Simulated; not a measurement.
# Zn2W2O8Mg2N4Be4, a composed functional: a self-consistent calculation at fixed positions

Program: an electronic-structure code (development build), plane waves with its own PAW datasets. The cell is a stack of two films. It was generated, and needn't be a real material.

## Input

Lengths are in Å, energies in eV and positions fractional. Keys for the starting density, mixing and convergence are left out.

```yaml
crystal:
  lattice:
    - [5.000674, 0.002572, -0.004567]
    - [0.002834, 5.521515, -0.008599]
    - [-0.007726, -0.013205, 8.511705]
  atoms:
    - { symbol: Zn, position: [0.854337, 0.421511, 0.146185] }
    - { symbol: Zn, position: [0.850458, 0.053912, 0.447815] }
    - { symbol: W, position: [0.353358, 0.918597, 0.153071] }
    - { symbol: W, position: [0.352331, 0.559684, 0.450749] }
    - { symbol: O, position: [0.604566, 0.116268, 0.233345] }
    - { symbol: O, position: [0.100078, 0.113828, 0.058423] }
    - { symbol: O, position: [0.097173, 0.363138, 0.360375] }
    - { symbol: O, position: [0.594808, 0.362417, 0.542864] }
    - { symbol: O, position: [0.562284, 0.628159, 0.260986] }
    - { symbol: O, position: [0.140223, 0.628539, 0.040435] }
    - { symbol: O, position: [0.13524, 0.84366, 0.339337] }
    - { symbol: O, position: [0.558041, 0.850516, 0.557483] }
    - { symbol: Mg, position: [0.508819, 0.432881, 0.712805] }
    - { symbol: Mg, position: [0.010384, 0.4338, 0.880257] }
    - { symbol: "N", position: [0.84609, 0.705937, 0.71383] }
    - { symbol: "N", position: [0.342896, 0.704641, 0.882836] }
    - { symbol: "N", position: [0.175789, 0.153345, 0.713756] }
    - { symbol: "N", position: [0.676557, 0.152455, 0.886801] }
    - { symbol: Be, position: [0.846393, 0.05674, 0.709891] }
    - { symbol: Be, position: [0.356184, 0.053938, 0.884008] }
    - { symbol: Be, position: [0.173124, 0.811542, 0.706748] }
    - { symbol: Be, position: [0.680986, 0.811076, 0.882523] }
kpoints:
  mp_grid: { grid: [4, 3, 2], shift: [0.5, 0.0, 0.5] }
magnetization:
  spin_polarized: false
scf:
  occupations: { method: cold, width: 0.0107 }
  lower_state_search: "off"
hamiltonian:
  pseudopotentials: { kind: paw }
  xc: { exchange: { b88: 0.18, pbe: 0.82 }, correlation: lyp }
basis:
  ecutwfc: 420
```

## Result

- Free energy: -37703.0554 eV per cell, -1713.7752 eV per atom (its zero depends on the PAW datasets)
- Energy extrapolated to zero smearing: -37703.0553 eV per cell
- Valence electrons: 148
- k-points at the start of the run: 12
- Spin: not polarised

Electrons near each atom are the smooth valence density's integral over a sphere (radii in Å: Zn 1.40, W 1.40, O 0.95, Mg 1.40, N 1.02, Be 1.31). The spheres may overlap, only waves up to 11 Å⁻¹ are summed, and the values aren't ionic charges.

| Atom | Electrons |
|---|---|
| Zn 1 | 11.24 |
| Zn 2 | 11.24 |
| W 3 | 13.15 |
| W 4 | 13.20 |
| O 5 | 5.75 |
| O 6 | 5.73 |
| O 7 | 5.72 |
| O 8 | 5.95 |
| O 9 | 5.73 |
| O 10 | 5.71 |
| O 11 | 5.73 |
| O 12 | 5.59 |
| Mg 13 | 10.87 |
| Mg 14 | 9.77 |
| N 15 | 4.87 |
| N 16 | 4.88 |
| N 17 | 4.90 |
| N 18 | 4.91 |
| Be 19 | 2.83 |
| Be 20 | 3.13 |
| Be 21 | 2.80 |
| Be 22 | 2.75 |

Long-wave Fourier components of the smooth valence density, as its integral over the cell times exp(-iG·r), in electrons:

| h k l | d, Å | Re | Im |
|---|---|---|---|
| 0 0 1 | 8.512 | -3.98 | -10.8 |
| 0 1 0 | 5.521 | -9.87 | -2.08 |
| 1 0 0 | 5.001 | -3.37 | -4.72 |
| 0 1 -1 | 4.639 | -4.75 | 7.10 |
| 0 1 1 | 4.626 | 3.51 | -10.6 |
| 1 0 -1 | 4.315 | 18.2 | -3.70 |
| 1 0 1 | 4.308 | 10.3 | -9.89 |
| 0 0 2 | 4.256 | -1.95 | 0.42 |
| 1 1 0 | 3.708 | 15.4 | -9.22 |
| 1 -1 0 | 3.705 | -14.2 | 12.2 |
| 1 1 -1 | 3.404 | -5.68 | -12.9 |
| 1 -1 1 | 3.398 | -22.3 | 3.06 |
| 1 -1 -1 | 3.396 | -28.0 | -28.5 |
| 1 1 1 | 3.396 | -27.6 | -20.3 |

This state isn't known to be the ground state.
